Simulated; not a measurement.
# Be6Sb12, PBE: a self-consistent calculation at fixed positions

Program: an electronic-structure code (development build), plane waves with its own PAW datasets. The cell is a slab in vacuum. It was generated, and needn't be a real material.

## Input

Lengths are in Å, energies in eV and positions fractional. Keys for the starting density, mixing and convergence are left out.

```yaml
crystal:
  lattice:
    - [3.27315, 0.0, 0.0]
    - [0.105554, -6.813164, 0.0]
    - [0.0, 0.0, 27.482532]
  atoms:
    - { symbol: Be, position: [0.960896, 0.97037, 0.187048] }
    - { symbol: Be, position: [0.055737, 0.944913, 0.4019] }
    - { symbol: Be, position: [0.887072, 0.880004, 0.604522] }
    - { symbol: Be, position: [0.48583, 0.471258, 0.092041] }
    - { symbol: Be, position: [0.457298, 0.455075, 0.28747] }
    - { symbol: Be, position: [0.376029, 0.415667, 0.50625] }
    - { symbol: Sb, position: [0.025675, 0.364636, 0.020941] }
    - { symbol: Sb, position: [0.034923, 0.288676, 0.227646] }
    - { symbol: Sb, position: [0.005889, 0.293681, 0.443324] }
    - { symbol: Sb, position: [0.108991, 0.603398, 0.152734] }
    - { symbol: Sb, position: [0.992301, 0.596508, 0.37416] }
    - { symbol: Sb, position: [0.929373, 0.52252, 0.580444] }
    - { symbol: Sb, position: [0.398505, 0.054303, 0.138592] }
    - { symbol: Sb, position: [0.446832, 0.061468, 0.334863] }
    - { symbol: Sb, position: [0.507931, 0.061457, 0.547959] }
    - { symbol: Sb, position: [0.522171, 0.860599, 0.043496] }
    - { symbol: Sb, position: [0.460252, 0.805583, 0.261832] }
    - { symbol: Sb, position: [0.491674, 0.762797, 0.470643] }
kpoints:
  mp_grid: { grid: [6, 3, 1], shift: [0.0, 0.0, 0.0] }
magnetization:
  spin_polarized: false
scf:
  occupations: { method: fermi_dirac }
  lower_state_search: "off"
hamiltonian:
  pseudopotentials: { kind: paw }
  xc: pbe
basis:
  ecutwfc: 420
```

## Result

- Free energy: -78361.0616 eV per cell, -4353.3923 eV per atom (its zero depends on the PAW datasets)
- Energy extrapolated to zero smearing: -78360.9146 eV per cell
- Valence electrons: 192
- k-points at the start of the run: 10
- Spin: not polarised

Electrons near each atom are the smooth valence density's integral over a sphere (radii in Å: Be 1.31, Sb 1.40). The spheres may overlap, only waves up to 11 Å⁻¹ are summed, and the values aren't ionic charges.

| Atom | Electrons |
|---|---|
| Be 1 | 2.37 |
| Be 2 | 1.81 |
| Be 3 | 1.54 |
| Be 4 | 1.77 |
| Be 5 | 1.61 |
| Be 6 | 1.88 |
| Sb 7 | 12.92 |
| Sb 8 | 13.15 |
| Sb 9 | 13.19 |
| Sb 10 | 13.13 |
| Sb 11 | 13.08 |
| Sb 12 | 13.02 |
| Sb 13 | 13.32 |
| Sb 14 | 13.17 |
| Sb 15 | 13.12 |
| Sb 16 | 12.91 |
| Sb 17 | 13.15 |
| Sb 18 | 13.05 |

Long-wave Fourier components of the smooth valence density, as its integral over the cell times exp(-iG·r), in electrons:

| h k l | d, Å | Re | Im |
|---|---|---|---|
| 0 0 1 | 27.483 | -28.8 | -83.5 |
| 0 0 2 | 13.741 | 28.5 | -22.1 |
| 0 0 3 | 9.161 | -11.2 | -4.26 |
| 0 0 4 | 6.871 | 7.98 | -17.0 |
| 0 1 0 | 6.813 | 0.74 | 3.59 |
| 0 1 1 | 6.613 | 6.47 | -9.49 |
| 0 1 -1 | 6.613 | -0.12 | 5.10 |
| 0 1 2 | 6.104 | -6.09 | -1.97 |
| 0 1 -2 | 6.104 | -6.39 | -0.43 |
| 0 0 5 | 5.497 | 20.0 | 0.59 |
| 0 1 3 | 5.467 | 3.13 | 2.57 |
| 0 1 -3 | 5.467 | -7.31 | -0.82 |
| 0 1 4 | 4.838 | 11.7 | -21.4 |
| 0 1 -4 | 4.838 | -0.72 | 10.0 |

This state isn't known to be the ground state.
